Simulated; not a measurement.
# Cd4, a composed functional: a self-consistent calculation at fixed positions

Program: an electronic-structure code (development build), plane waves with its own PAW datasets. The cell is strained, with displaced atoms. It was generated, and needn't be a real material.

## Input

Lengths are in Å, energies in eV and positions fractional. Keys for the starting density, mixing and convergence are left out.

```yaml
crystal:
  lattice:
    - [4.338311, 2.58437, -0.132992]
    - [-1.479807, 2.642745, -0.056836]
    - [-0.071811, -0.165227, 5.662959]
  atoms:
    - { symbol: Cd, position: [0.154565, 0.39182, 0.16956] }
    - { symbol: Cd, position: [0.671316, 0.118741, 0.258445] }
    - { symbol: Cd, position: [0.3311, 0.061152, 0.733918] }
    - { symbol: Cd, position: [0.798459, 0.490713, 0.72306] }
kpoints:
  mp_grid: { grid: [3, 4, 2], shift: [0, 0, 0] }
magnetization:
  spin_polarized: false
scf:
  occupations: { method: fermi_dirac }
hamiltonian:
  pseudopotentials: { kind: paw }
  xc:
    exchange: hjs_pbesol
    correlation: pbesol
    exx: { coeff: 0.191, omega: 0.257 }
basis:
  ecutwfc: 420
```

## Result

The hybrid ran on the mesh above. Its free energy and density were then corrected to a 4×6×3 mesh, by adding the change that a PBEsol run showed between the two meshes.

- Free energy: -32805.3524 eV per cell, -8201.3381 eV per atom (its zero depends on the PAW datasets)
- Valence electrons: 80
- k-points at the start of the run: 14
- Spin: not polarised

Electrons near each atom are the smooth valence density's integral over a sphere (radii in Å: Cd 1.40). The spheres may overlap, only waves up to 11 Å⁻¹ are summed, and the values aren't ionic charges.

| Atom | Electrons |
|---|---|
| Cd 1 | 18.81 |
| Cd 2 | 18.80 |
| Cd 3 | 18.79 |
| Cd 4 | 18.80 |

Long-wave Fourier components of the smooth valence density, as its integral over the cell times exp(-iG·r), in electrons:

| h k l | d, Å | Re | Im |
|---|---|---|---|
| 0 0 1 | 5.654 | 2.85 | 1.88 |
| 1 0 0 | 5.043 | -1.68 | 2.32 |
| 1 0 -1 | 3.863 | 3.29 | -4.79 |
| 1 0 1 | 3.671 | 5.77 | -11.0 |
| 0 1 0 | 3.026 | -1.56 | -23.6 |
| 0 0 2 | 2.827 | -44.4 | -16.4 |
| 0 1 -1 | 2.710 | 5.71 | -1.33 |
| 0 1 1 | 2.628 | -13.9 | -4.10 |
| 1 1 0 | 2.624 | -21.0 | -4.16 |
| 1 -1 0 | 2.566 | -16.0 | -7.24 |
| 1 0 -2 | 2.522 | 12.0 | 0.55 |
| 2 0 0 | 2.522 | -26.5 | -4.02 |
| 1 1 -1 | 2.435 | -35.9 | 8.43 |
| 1 0 2 | 2.414 | -3.18 | -11.4 |

This state isn't known to be the ground state.
